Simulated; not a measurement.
# Tl2Na2, r2SCAN: a self-consistent calculation at fixed positions

Program: an electronic-structure code (development build), plane waves with its own PAW datasets. The cell is a known structure type with other elements put in, at an estimated volume, with no exact symmetry. It was generated, and needn't be a real material.

## Input

Lengths are in Å, energies in eV and positions fractional. Keys for the starting density, mixing and convergence are left out.

```yaml
crystal:
  lattice:
    - [0.01307418, 3.6407651, 3.61066524]
    - [3.62816887, 7.536e-05, 3.62366504]
    - [3.61056409, 3.63615914, 0.01768013]
  atoms:
    - { symbol: Tl, position: [0.520657, 0.505975, 0.494423] }
    - { symbol: Tl, position: [0.764422, 0.754485, 0.740567] }
    - { symbol: Na, position: [0.986609, 0.98228, 0.005391] }
    - { symbol: Na, position: [0.251407, 0.273669, 0.248548] }
kpoints:
  mp_grid: { grid: [4, 4, 4], shift: [0.0, 0.0, 0.0] }
magnetization:
  spin_polarized: false
scf:
  occupations: { method: fermi_dirac }
  lower_state_search: "off"
hamiltonian:
  pseudopotentials: { kind: paw }
  xc: r2scan
basis:
  ecutwfc: 500
```

## Result

- Free energy: -25894.7602 eV per cell, -6473.6901 eV per atom (its zero depends on the PAW datasets)
- Energy extrapolated to zero smearing: -25894.7389 eV per cell
- Valence electrons: 44
- k-points at the start of the run: 36
- Spin: not polarised

Electrons near each atom are the smooth valence density's integral over a sphere (radii in Å: Tl 1.40, Na 1.40). The spheres may overlap, only waves up to 11 Å⁻¹ are summed, and the values aren't ionic charges.

| Atom | Electrons |
|---|---|
| Tl 1 | 11.37 |
| Tl 2 | 11.38 |
| Na 3 | 8.31 |
| Na 4 | 8.30 |

Long-wave Fourier components of the smooth valence density, as its integral over the cell times exp(-iG·r), in electrons:

| h k l | d, Å | Re | Im |
|---|---|---|---|
| 1 1 1 | 4.192 | -1.30 | 0.53 |
| 0 1 0 | 4.192 | -2.71 | 3.08 |
| 1 0 0 | 4.171 | -0.98 | 3.60 |
| 0 0 1 | 4.164 | -2.28 | 1.21 |
| 1 0 1 | 3.638 | -0.04 | -0.17 |
| 0 1 1 | 3.613 | 0.05 | 1.27 |
| 1 1 0 | 3.608 | -0.11 | 2.10 |
| 1 -1 0 | 2.565 | 23.6 | -0.18 |
| 1 2 1 | 2.564 | 23.1 | -1.60 |
| 2 1 1 | 2.564 | 23.2 | -1.78 |
| 1 1 2 | 2.562 | 23.5 | -0.62 |
| 0 1 -1 | 2.560 | 23.5 | -0.98 |
| 1 0 -1 | 2.542 | 23.3 | -1.14 |
| 2 1 2 | 2.193 | 0.81 | 0.98 |

This state isn't known to be the ground state.
